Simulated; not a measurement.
# H4Pd3Au, r2SCAN: a self-consistent calculation at fixed positions

Program: an electronic-structure code (development build), plane waves with its own PAW datasets. The cell is a crystal's, with a point defect. It was generated, and needn't be a real material.

## Input

Lengths are in Å, energies in eV and positions fractional. Keys for the starting density, mixing and convergence are left out.

```yaml
crystal:
  lattice:
    - [-4.201156, 0.077709, -0.032484]
    - [0.032484, 0.03669, 4.149144]
    - [-2.162044, 4.242425, 2.09502]
  atoms:
    - { symbol: H, position: [0.98433, 0.996384, 0.994669] }
    - { symbol: H, position: [0.480292, 0.509307, 0.014273] }
    - { symbol: H, position: [0.228958, 0.753491, 0.518494] }
    - { symbol: H, position: [0.769272, 0.229746, 0.491752] }
    - { symbol: Pd, position: [0.238183, 0.265524, 0.505707] }
    - { symbol: Au, position: [0.777152, 0.783522, 0.475786] }
    - { symbol: Pd, position: [0.035907, 0.513495, 0.987502] }
    - { symbol: Pd, position: [0.50896, 0.009591, 0.971811] }
kpoints:
  mp_grid: { grid: [5, 5, 4], shift: [0.5, 0.5, 0.5] }
magnetization:
  spin_polarized: false
scf:
  occupations: { method: fermi_dirac }
  lower_state_search: "off"
hamiltonian:
  pseudopotentials: { kind: paw }
  xc: r2scan
basis:
  ecutwfc: 500
```

## Result

- Free energy: -34183.8798 eV per cell, -4272.9850 eV per atom (its zero depends on the PAW datasets)
- Energy extrapolated to zero smearing: -34183.8499 eV per cell
- Valence electrons: 77
- k-points at the start of the run: 50
- Spin: not polarised

Electrons near each atom are the smooth valence density's integral over a sphere (radii in Å: H 0.66, Pd 1.40, Au 1.40). The spheres may overlap, only waves up to 11 Å⁻¹ are summed, and the values aren't ionic charges.

| Atom | Electrons |
|---|---|
| H 1 | 0.60 |
| H 2 | 0.60 |
| H 3 | 0.60 |
| H 4 | 0.62 |
| Pd 5 | 17.38 |
| Au 6 | 17.97 |
| Pd 7 | 17.39 |
| Pd 8 | 17.37 |

Long-wave Fourier components of the smooth valence density, as its integral over the cell times exp(-iG·r), in electrons:

| h k l | d, Å | Re | Im |
|---|---|---|---|
| 0 0 1 | 4.183 | -0.43 | 1.94 |
| 1 0 1 | 3.810 | -0.91 | -3.86 |
| 0 1 1 | 3.743 | 0.68 | 1.46 |
| 1 0 0 | 3.698 | 3.18 | -2.19 |
| 0 1 0 | 3.690 | 1.69 | 0.40 |
| 1 -1 0 | 2.975 | -0.01 | 4.29 |
| 1 1 1 | 2.928 | 0.03 | -1.30 |
| 1 1 2 | 2.443 | -35.9 | 0.88 |
| 1 -1 1 | 2.440 | -35.9 | -4.24 |
| 1 -1 -1 | 2.409 | -35.2 | 2.95 |
| 1 0 2 | 2.364 | -0.84 | -3.56 |
| 1 1 0 | 2.356 | -33.7 | 7.67 |
| 0 1 2 | 2.334 | -2.50 | 2.04 |
| 0 1 -1 | 2.295 | -2.69 | 0.13 |

This state isn't known to be the ground state.
